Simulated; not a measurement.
# Ni2Si2Ca, PBE: a self-consistent calculation at fixed positions

Program: an electronic-structure code (development build), plane waves with its own PAW datasets. The cell is strained, with displaced atoms. It was generated, and needn't be a real material.

## Input

Lengths are in Å, energies in eV and positions fractional. Keys for the starting density, mixing and convergence are left out.

```yaml
crystal:
  lattice:
    - [0.001552, 4.059773, -0.002446]
    - [4.060202, 0.001552, -0.002432]
    - [2.033827, 2.033629, -4.933885]
  atoms:
    - { symbol: Ni, position: [0.222077, 0.727779, 0.500321] }
    - { symbol: Ni, position: [0.78552, 0.272393, 0.473465] }
    - { symbol: Si, position: [0.382933, 0.397816, 0.245792] }
    - { symbol: Si, position: [0.636642, 0.647827, 0.736122] }
    - { symbol: Ca, position: [0.986193, 0.000464, 0.007781] }
kpoints:
  mp_grid: { grid: [5, 5, 4], shift: [0.0, 0.0, 0.0] }
magnetization:
  spin_polarized: false
scf:
  occupations: { method: fermi_dirac }
  lower_state_search: "off"
hamiltonian:
  pseudopotentials: { kind: paw }
  xc: pbe
basis:
  ecutwfc: 420
```

## Result

- Free energy: -14770.8900 eV per cell, -2954.1780 eV per atom (its zero depends on the PAW datasets)
- Energy extrapolated to zero smearing: -14770.8390 eV per cell
- Valence electrons: 54
- k-points at the start of the run: 51
- Spin: not polarised

Electrons near each atom are the smooth valence density's integral over a sphere (radii in Å: Ni 1.38, Si 1.40, Ca 1.40). The spheres may overlap, only waves up to 11 Å⁻¹ are summed, and the values aren't ionic charges.

| Atom | Electrons |
|---|---|
| Ni 1 | 17.83 |
| Ni 2 | 17.81 |
| Si 3 | 3.61 |
| Si 4 | 3.52 |
| Ca 5 | 8.49 |

Long-wave Fourier components of the smooth valence density, as its integral over the cell times exp(-iG·r), in electrons:

| h k l | d, Å | Re | Im |
|---|---|---|---|
| 0 0 1 | 4.931 | -24.4 | -3.04 |
| 0 1 1 | 3.756 | 5.87 | 0.01 |
| 1 0 1 | 3.756 | 0.74 | 0.07 |
| 0 1 0 | 3.753 | -0.05 | 0.34 |
| 1 0 0 | 3.753 | 10.1 | 0.59 |
| 1 1 1 | 2.872 | -18.5 | -1.62 |
| 1 -1 0 | 2.870 | -19.4 | 1.27 |
| 0 1 2 | 2.557 | 6.39 | -0.41 |
| 1 0 2 | 2.556 | 6.46 | 0.09 |
| 0 1 -1 | 2.554 | 11.2 | -0.43 |
| 1 0 -1 | 2.553 | -1.33 | 1.29 |
| 1 1 2 | 2.484 | 28.5 | 3.34 |
| 1 -1 1 | 2.480 | 29.1 | 1.62 |
| 1 -1 -1 | 2.480 | 28.6 | -1.92 |

This state isn't known to be the ground state.
